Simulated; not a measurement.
# Ru2Se2, PBE with spin-orbit coupling: a self-consistent calculation at fixed positions

Program: an electronic-structure code (development build), plane waves with its own PAW datasets. The cell is a known structure type with other elements put in, at an estimated volume. It was generated, and needn't be a real material.

## Input

Lengths are in Å, energies in eV and positions fractional. Keys for the starting density, mixing and convergence are left out.

```yaml
crystal:
  lattice:
    - [1.967308, 3.407475, 0.0]
    - [-1.967308, 3.407475, 0.0]
    - [0.0, 0.0, 6.42225]
  atoms:
    - { symbol: Ru, position: [0.33333, 0.33334, 0.0] }
    - { symbol: Ru, position: [0.66666, 0.66667, 0.5] }
    - { symbol: Se, position: [0.33333, 0.33334, 0.385] }
    - { symbol: Se, position: [0.66666, 0.66667, 0.885] }
kpoints:
  mp_grid: { grid: [5, 5, 3], shift: [0.0, 0.0, 0.5] }
magnetization:
  noncollinear: true
  spin_orbit: true
scf:
  occupations: { method: methfessel_paxton, width: 0.0329 }
hamiltonian:
  pseudopotentials: { kind: paw_fr }
  xc: pbe
basis:
  ecutwfc: 420
```

## Result

- Free energy: -22698.0357 eV per cell, -5674.5089 eV per atom (its zero depends on the PAW datasets)
- Energy extrapolated to zero smearing: -22698.0356 eV per cell
- Valence electrons: 64
- k-points at the start of the run: 10
- Spin: spinor wavefunctions, with every site's spin moment under 0.01 μB

Electrons near each atom are the smooth valence density's integral over a sphere (radii in Å: Ru 1.40, Se 1.40). The spheres may overlap, only waves up to 11 Å⁻¹ are summed, and the values aren't ionic charges.

| Atom | Electrons |
|---|---|
| Ru 1 | 15.23 |
| Ru 2 | 15.23 |
| Se 3 | 15.36 |
| Se 4 | 15.36 |

Long-wave Fourier components of the smooth valence density, as its integral over the cell times exp(-iG·r), in electrons:

| h k l | d, Å | Re | Im |
|---|---|---|---|
| 1 1 0 | 3.408 | -22.3 | 0.00 |
| 0 1 0 | 3.408 | -22.3 | 0.00 |
| 1 0 0 | 3.408 | -22.3 | 0.00 |
| 0 0 2 | 3.211 | 23.3 | 22.4 |
| 1 1 1 | 3.010 | 12.4 | 2.68 |
| 1 1 -1 | 3.010 | -12.4 | 2.68 |
| 0 1 1 | 3.010 | -12.4 | -2.68 |
| 0 1 -1 | 3.010 | 12.4 | -2.68 |
| 1 0 1 | 3.010 | -12.4 | -2.68 |
| 1 0 -1 | 3.010 | 12.4 | -2.68 |
| 0 1 2 | 2.337 | -8.50 | -8.89 |
| 0 1 -2 | 2.337 | -8.50 | 8.89 |
| 1 0 2 | 2.337 | -8.50 | -8.89 |
| 1 0 -2 | 2.337 | -8.50 | 8.89 |

This state isn't known to be the ground state.
